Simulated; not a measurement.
# Pd2LaPbAl2, a composed functional: a self-consistent calculation at fixed positions

Program: an electronic-structure code (development build), plane waves with its own PAW datasets. The cell is a crystal's, with a point defect. It was generated, and needn't be a real material.

## Input

Lengths are in Å, energies in eV and positions fractional. Keys for the starting density, mixing and convergence are left out.

```yaml
crystal:
  lattice:
    - [5.738565, 0.05826, 0.161694]
    - [-2.818827, 4.828336, -0.032331]
    - [0.124076, 0.042988, 4.514125]
  atoms:
    - { symbol: Pd, position: [0.415159, 0.691134, 0.003939] }
    - { symbol: Pd, position: [0.679479, 0.358447, 0.996937] }
    - { symbol: La, position: [0.946761, 0.977005, 0.942559] }
    - { symbol: Pb, position: [0.557869, 0.026365, 0.413121] }
    - { symbol: Al, position: [0.595913, 0.537901, 0.467291] }
    - { symbol: Al, position: [0.082293, 0.59464, 0.549213] }
kpoints:
  mp_grid: { grid: [2, 2, 3], shift: [0, 0, 0] }
magnetization:
  spin_polarized: false
scf:
  occupations: { method: fermi_dirac, width: 0.0503 }
hamiltonian:
  pseudopotentials: { kind: paw }
  xc:
    exchange: pbe
    correlation: pbe
    exx: { coeff: 0.146, omega: 0.193 }
basis:
  ecutwfc: 420
```

## Result

The hybrid ran on the mesh above. Its free energy and density were then corrected to a 4×4×4 mesh, by adding the change that a PBE run showed between the two meshes.

- Free energy: -33187.0452 eV per cell, -5531.1742 eV per atom (its zero depends on the PAW datasets)
- Valence electrons: 67
- k-points at the start of the run: 8
- Spin: not polarised

Electrons near each atom are the smooth valence density's integral over a sphere (radii in Å: Pd 1.40, La 1.40, Pb 1.40, Al 1.40). The spheres may overlap, only waves up to 11 Å⁻¹ are summed, and the values aren't ionic charges.

| Atom | Electrons |
|---|---|
| Pd 1 | 17.52 |
| Pd 2 | 17.52 |
| La 3 | 8.28 |
| Pb 4 | 12.45 |
| Al 5 | 2.22 |
| Al 6 | 2.04 |

Long-wave Fourier components of the smooth valence density, as its integral over the cell times exp(-iG·r), in electrons:

| h k l | d, Å | Re | Im |
|---|---|---|---|
| 1 0 0 | 4.979 | -22.9 | 12.5 |
| 1 -1 0 | 4.894 | -12.6 | 4.02 |
| 0 1 0 | 4.856 | -0.33 | 2.96 |
| 0 0 1 | 4.508 | 24.2 | -2.92 |
| 1 0 1 | 3.442 | -4.65 | 10.3 |
| 1 -1 1 | 3.380 | 4.94 | 6.38 |
| 0 1 1 | 3.335 | -14.6 | 0.49 |
| 0 1 -1 | 3.274 | -13.3 | 5.79 |
| 1 -1 -1 | 3.255 | 2.58 | -4.49 |
| 1 0 -1 | 3.250 | -6.39 | -2.13 |
| 2 -1 0 | 2.866 | 27.0 | -10.2 |
| 1 1 0 | 2.843 | 16.6 | -4.26 |
| 1 -2 0 | 2.795 | 17.8 | 0.97 |
| 2 0 0 | 2.490 | 5.17 | -1.47 |

This state isn't known to be the ground state.
